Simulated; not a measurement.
# ScSnH2, a composed functional: a self-consistent calculation at fixed positions

Program: an electronic-structure code (development build), plane waves with its own PAW datasets. The cell is a known structure type with other elements put in, then strained and with its atoms displaced. It was generated, and needn't be a real material.

## Input

Lengths are in Å, energies in eV and positions fractional. Keys for the starting density, mixing and convergence are left out.

```yaml
crystal:
  lattice:
    - [0.000234, 3.07151, 3.066299]
    - [3.066254, 0.00218, 3.064353]
    - [3.069748, 3.073058, -0.001314]
  atoms:
    - { symbol: Sc, position: [0.479121, 0.510674, 0.490683] }
    - { symbol: Sn, position: [0.025888, 0.004877, 0.014012] }
    - { symbol: H, position: [0.231466, 0.295792, 0.216297] }
    - { symbol: H, position: [0.729788, 0.792828, 0.747346] }
kpoints:
  mp_grid: { grid: [5, 5, 5], shift: [0.0, 0.5, 0.0] }
magnetization:
  spin_polarized: false
scf:
  occupations: { method: fermi_dirac }
  lower_state_search: "off"
hamiltonian:
  pseudopotentials: { kind: paw }
  xc: { exchange: { rpbe: 0.9, pbe: 0.1 }, correlation: pbesol }
basis:
  ecutwfc: 420
```

## Result

- Free energy: -8215.7417 eV per cell, -2053.9354 eV per atom (its zero depends on the PAW datasets)
- Energy extrapolated to zero smearing: -8215.7121 eV per cell
- Valence electrons: 27
- k-points at the start of the run: 63
- Spin: not polarised

Electrons near each atom are the smooth valence density's integral over a sphere (radii in Å: Sc 1.40, Sn 1.40, H 0.66). The spheres may overlap, only waves up to 11 Å⁻¹ are summed, and the values aren't ionic charges.

| Atom | Electrons |
|---|---|
| Sc 1 | 9.42 |
| Sn 2 | 12.32 |
| H 3 | 0.55 |
| H 4 | 0.55 |

Long-wave Fourier components of the smooth valence density, as its integral over the cell times exp(-iG·r), in electrons:

| h k l | d, Å | Re | Im |
|---|---|---|---|
| 0 0 1 | 3.546 | 2.30 | -1.22 |
| 1 1 1 | 3.543 | 1.75 | -3.50 |
| 1 0 0 | 3.543 | 2.12 | -2.46 |
| 0 1 0 | 3.540 | 2.19 | 0.18 |
| 1 0 1 | 3.071 | 13.0 | -1.14 |
| 0 1 1 | 3.068 | 13.3 | -0.80 |
| 1 1 0 | 3.066 | 13.2 | -0.94 |
| 1 1 2 | 2.172 | 10.8 | -1.20 |
| 2 1 1 | 2.170 | 10.6 | -1.27 |
| 1 0 -1 | 2.170 | 11.2 | -0.09 |
| 0 1 -1 | 2.170 | 11.1 | -0.60 |
| 1 -1 0 | 2.169 | 11.0 | 0.51 |
| 1 2 1 | 2.167 | 10.9 | -1.82 |
| 1 0 2 | 1.852 | 0.66 | -2.47 |

This state isn't known to be the ground state.
